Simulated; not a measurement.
# SeRb2, r2SCAN: a self-consistent calculation at fixed positions

Program: an electronic-structure code (development build), plane waves with its own PAW datasets. The cell is strained, with displaced atoms. It was generated, and needn't be a real material.

## Input

Lengths are in Å, energies in eV and positions fractional. Keys for the starting density, mixing and convergence are left out.

```yaml
crystal:
  lattice:
    - [0.184214, 4.002268, 3.892234]
    - [4.075076, 0.057397, 4.019052]
    - [4.022797, 4.076806, 0.109676]
  atoms:
    - { symbol: Se, position: [0.952434, 0.075173, 0.95329] }
    - { symbol: Rb, position: [0.265165, 0.226704, 0.274524] }
    - { symbol: Rb, position: [0.704998, 0.781772, 0.736049] }
kpoints:
  mp_grid: { grid: [4, 4, 4], shift: [0.5, 0.0, 0.5] }
magnetization:
  spin_polarized: false
scf:
  occupations: { method: gaussian, width: 0.0617 }
  lower_state_search: "off"
hamiltonian:
  pseudopotentials: { kind: paw }
  xc: r2scan
basis:
  ecutwfc: 500
```

## Result

- Free energy: -12037.5484 eV per cell, -4012.5161 eV per atom (its zero depends on the PAW datasets)
- Energy extrapolated to zero smearing: -12037.5484 eV per cell
- Valence electrons: 34
- k-points at the start of the run: 32
- Spin: not polarised

Electrons near each atom are the smooth valence density's integral over a sphere (radii in Å: Se 1.40, Rb 1.40). The spheres may overlap, only waves up to 11 Å⁻¹ are summed, and the values aren't ionic charges.

| Atom | Electrons |
|---|---|
| Se 1 | 15.06 |
| Rb 2 | 7.51 |
| Rb 3 | 7.48 |

Long-wave Fourier components of the smooth valence density, as the integral over the cell of the density times exp(-iG·r), in electrons:

| h k l | d, Å | Re | Im |
|---|---|---|---|
| 1 1 1 | 4.702 | 15.5 | 1.72 |
| 0 1 0 | 4.615 | 14.4 | -6.35 |
| 0 0 1 | 4.528 | 11.6 | 4.02 |
| 1 0 0 | 4.417 | 10.7 | 3.79 |
| 1 0 1 | 4.009 | 0.09 | 6.53 |
| 0 1 1 | 3.950 | 1.60 | -1.62 |
| 1 1 0 | 3.896 | 1.63 | -2.92 |
| 1 1 2 | 2.862 | 17.2 | 4.26 |
| 1 2 1 | 2.861 | 17.7 | -3.58 |
| 0 1 -1 | 2.802 | 14.8 | -7.14 |
| 2 1 1 | 2.786 | 16.5 | 5.12 |
| 1 -1 0 | 2.768 | 14.3 | 7.99 |
| 1 0 -1 | 2.694 | 17.1 | 0.96 |
| 1 2 2 | 2.444 | 8.74 | -0.53 |

This state isn't known to be the ground state.
